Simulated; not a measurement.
# F6Cs2MnK, a composed functional: a self-consistent calculation at fixed positions

Program: an electronic-structure code (development build), plane waves with its own PAW datasets. The cell is a slab in vacuum. It was generated, and needn't be a real material.

## Input

Lengths are in Å, energies in eV and positions fractional. Keys for the starting density, mixing and convergence are left out.

```yaml
crystal:
  lattice:
    - [6.113242, 0.0, 0.0]
    - [0.00611, 6.12191, 0.0]
    - [0.0, 0.0, 16.072261]
  atoms:
    - { symbol: F, position: [0.368377, 0.374992, 0.107926] }
    - { symbol: F, position: [0.889073, 0.882875, 0.055025] }
    - { symbol: F, position: [0.590133, 0.61662, 0.216047] }
    - { symbol: F, position: [0.589255, 0.18545, 0.210458] }
    - { symbol: F, position: [0.184766, 0.205445, 0.222637] }
    - { symbol: F, position: [0.188603, 0.589841, 0.236762] }
    - { symbol: Cs, position: [0.409107, 0.904479, 0.082516] }
    - { symbol: Cs, position: [0.86071, 0.381321, 0.076955] }
    - { symbol: Mn, position: [0.379536, 0.431967, 0.220577] }
    - { symbol: K, position: [0.890886, 0.906184, 0.212436] }
kpoints:
  mp_grid: { grid: [3, 3, 1], shift: [0.5, 0.5, 0.0] }
magnetization:
  spin_polarized: false
scf:
  occupations: { method: fermi_dirac, width: 0.021 }
  lower_state_search: "off"
hamiltonian:
  pseudopotentials: { kind: paw }
  xc: { exchange: slater, correlation: none }
basis:
  ecutwfc: 420
```

## Result

- Free energy: -20620.3580 eV per cell, -2062.0358 eV per atom (its zero depends on the PAW datasets)
- Energy extrapolated to zero smearing: -20620.3278 eV per cell
- Valence electrons: 84
- k-points at the start of the run: 5
- Spin: not polarised

Electrons near each atom are the smooth valence density's integral over a sphere (radii in Å: F 0.96, Cs 1.40, Mn 1.40, K 1.40). The spheres may overlap, only waves up to 11 Å⁻¹ are summed, and the values aren't ionic charges.

| Atom | Electrons |
|---|---|
| F 1 | 6.66 |
| F 2 | 6.60 |
| F 3 | 6.73 |
| F 4 | 6.65 |
| F 5 | 6.68 |
| F 6 | 6.89 |
| Cs 7 | 6.64 |
| Cs 8 | 6.63 |
| Mn 9 | 17.38 |
| K 10 | 7.87 |

Long-wave Fourier components of the smooth valence density, as its integral over the cell times exp(-iG·r), in electrons:

| h k l | d, Å | Re | Im |
|---|---|---|---|
| 0 0 1 | 16.072 | 36.7 | -65.4 |
| 0 0 2 | 8.036 | -30.8 | -42.0 |
| 0 1 0 | 6.122 | -10.9 | -6.93 |
| 1 0 0 | 6.113 | -10.6 | -8.56 |
| 0 1 1 | 5.721 | -7.32 | 11.1 |
| 0 1 -1 | 5.721 | 7.76 | -14.0 |
| 1 0 1 | 5.714 | -12.5 | 12.7 |
| 1 0 -1 | 5.714 | 8.60 | -10.4 |
| 0 0 3 | 5.357 | -23.4 | 14.7 |
| 0 1 2 | 4.870 | 9.32 | 10.6 |
| 0 1 -2 | 4.870 | 18.9 | 3.90 |
| 1 0 2 | 4.865 | 9.35 | 19.3 |
| 1 0 -2 | 4.865 | 13.5 | 5.87 |
| 1 1 0 | 4.328 | 4.21 | 22.6 |

This state isn't known to be the ground state.
